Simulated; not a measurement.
# CdPr, LDA with spin-orbit coupling: a self-consistent calculation at fixed positions

Program: an electronic-structure code (development build), plane waves with its own PAW datasets. The cell matches entry 9008812 of the Crystallography Open Database, at 0.989 times its volume per atom.

## Input

Lengths are in Å, energies in eV and positions fractional. Keys for the starting density, mixing and convergence are left out.

```yaml
crystal:
  lattice:
    - [3.80607691, 0.0, 0.0]
    - [0.0, 3.80607691, 0.0]
    - [0.0, 0.0, 3.80607691]
  atoms:
    - { symbol: Cd, position: [0.0, 0.0, 0.0] }
    - { symbol: Pr, position: [0.5, 0.5, 0.5], spin: 2, spin_axis: [0.30687, 0.10599, -0.94583] }
kpoints:
  mp_grid: { grid: [5, 5, 5], shift: [0.5, 0.5, 0.5] }
magnetization:
  noncollinear: true
  spin_orbit: true
scf:
  occupations: { method: fermi_dirac, width: 0.0701 }
hamiltonian:
  pseudopotentials: { kind: paw_fr }
  xc: lda
basis:
  ecutwfc: 420
```

## Result

- Free energy: -14879.1644 eV per cell, -7439.5822 eV per atom (its zero depends on the PAW datasets)
- Energy extrapolated to zero smearing: -14879.0687 eV per cell
- Valence electrons: 33
- k-points at the start of the run: 63
- Spin: spinor wavefunctions
- Total spin moment of the cell: about (1.5, 1.5, -1.5) μB

Electrons near each atom are the smooth valence density's integral over a sphere (radii in Å: Cd 1.40, Pr 1.40). The spheres may overlap, only waves up to 11 Å⁻¹ are summed, and the values aren't ionic charges. The spin moments are the program's own, under a smooth weight round each atom that overlaps its neighbours', so an atom can show some of a neighbour's spin and they needn't add up to the total.

| Atom | Electrons | Spin moment (x, y, z), μB |
|---|---|---|
| Cd 1 | 18.85 | 0.02, 0.02, -0.02 |
| Pr 2 | 10.44 | 1.19, 1.19, -1.17 |

Long-wave Fourier components of the smooth valence density, as its integral over the cell times exp(-iG·r), in electrons:

| h k l | d, Å | Re | Im |
|---|---|---|---|
| 0 0 1 | 3.806 | 8.02 | 0.00 |
| 0 1 0 | 3.806 | 8.02 | 0.00 |
| 1 0 0 | 3.806 | 8.02 | 0.00 |
| 0 1 1 | 2.691 | 17.1 | 0.00 |
| 0 1 -1 | 2.691 | 17.1 | 0.00 |
| 1 0 1 | 2.691 | 17.1 | 0.00 |
| 1 0 -1 | 2.691 | 17.1 | 0.00 |
| 1 1 0 | 2.691 | 17.1 | 0.00 |
| 1 -1 0 | 2.691 | 17.1 | 0.00 |
| 1 1 1 | 2.197 | 6.94 | 0.00 |
| 1 1 -1 | 2.197 | 6.94 | 0.00 |
| 1 -1 1 | 2.197 | 6.94 | 0.00 |
| 1 -1 -1 | 2.197 | 6.94 | 0.00 |
| 0 0 2 | 1.903 | 10.7 | 0.00 |

This state isn't known to be the ground state. An open f shell has many self-consistent states, and a run often ends in a higher one.
